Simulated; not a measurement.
# PtHf, a composed functional: a self-consistent calculation at fixed positions

Program: an electronic-structure code (development build), plane waves with its own PAW datasets. The cell is a known structure type with other elements put in, at an estimated volume. It was generated, and needn't be a real material.

## Input

Lengths are in Å, energies in eV and positions fractional. Keys for the starting density, mixing and convergence are left out.

```yaml
crystal:
  lattice:
    - [3.43469, 0.0, 0.0]
    - [0.0, 3.43469, 0.0]
    - [0.0, 0.0, 3.43469]
  atoms:
    - { symbol: Pt, position: [0.0, 0.0, 0.0] }
    - { symbol: Hf, position: [0.5, 0.5, 0.5] }
kpoints:
  mp_grid: { grid: [3, 3, 3], shift: [0, 0, 0] }
magnetization:
  spin_polarized: false
scf:
  occupations: { method: fermi_dirac }
hamiltonian:
  pseudopotentials: { kind: paw }
  xc:
    exchange: hjs_pbesol
    correlation: pbesol
    exx: { coeff: 0.263, omega: 0.24 }
basis:
  ecutwfc: 420
```

## Result

The hybrid ran on the mesh above. Its free energy and density were then corrected to a 5×5×5 mesh, by adding the change that a PBEsol run showed between the two meshes.

- Free energy: -28057.1876 eV per cell, -14028.5938 eV per atom (its zero depends on the PAW datasets)
- Valence electrons: 44
- k-points at the start of the run: 4
- Spin: not polarised

Electrons near each atom are the smooth valence density's integral over a sphere (radii in Å: Pt 1.40, Hf 1.40). The spheres may overlap, only waves up to 11 Å⁻¹ are summed, and the values aren't ionic charges.

| Atom | Electrons |
|---|---|
| Pt 1 | 17.01 |
| Hf 2 | 23.69 |

Long-wave Fourier components of the smooth valence density, as its integral over the cell times exp(-iG·r), in electrons:

| h k l | d, Å | Re | Im |
|---|---|---|---|
| 0 0 1 | 3.435 | -6.50 | 0.00 |
| 0 1 0 | 3.435 | -6.50 | 0.00 |
| 1 0 0 | 3.435 | -6.50 | 0.00 |
| 0 1 1 | 2.429 | 23.2 | 0.00 |
| 0 1 -1 | 2.429 | 23.2 | 0.00 |
| 1 0 1 | 2.429 | 23.2 | 0.00 |
| 1 0 -1 | 2.429 | 23.2 | 0.00 |
| 1 1 0 | 2.429 | 23.2 | 0.00 |
| 1 -1 0 | 2.429 | 23.2 | 0.00 |
| 1 1 1 | 1.983 | -5.92 | 0.00 |
| 1 1 -1 | 1.983 | -5.92 | 0.00 |
| 1 -1 1 | 1.983 | -5.92 | 0.00 |
| 1 -1 -1 | 1.983 | -5.92 | 0.00 |
| 0 0 2 | 1.717 | 14.5 | 0.00 |

This state isn't known to be the ground state.
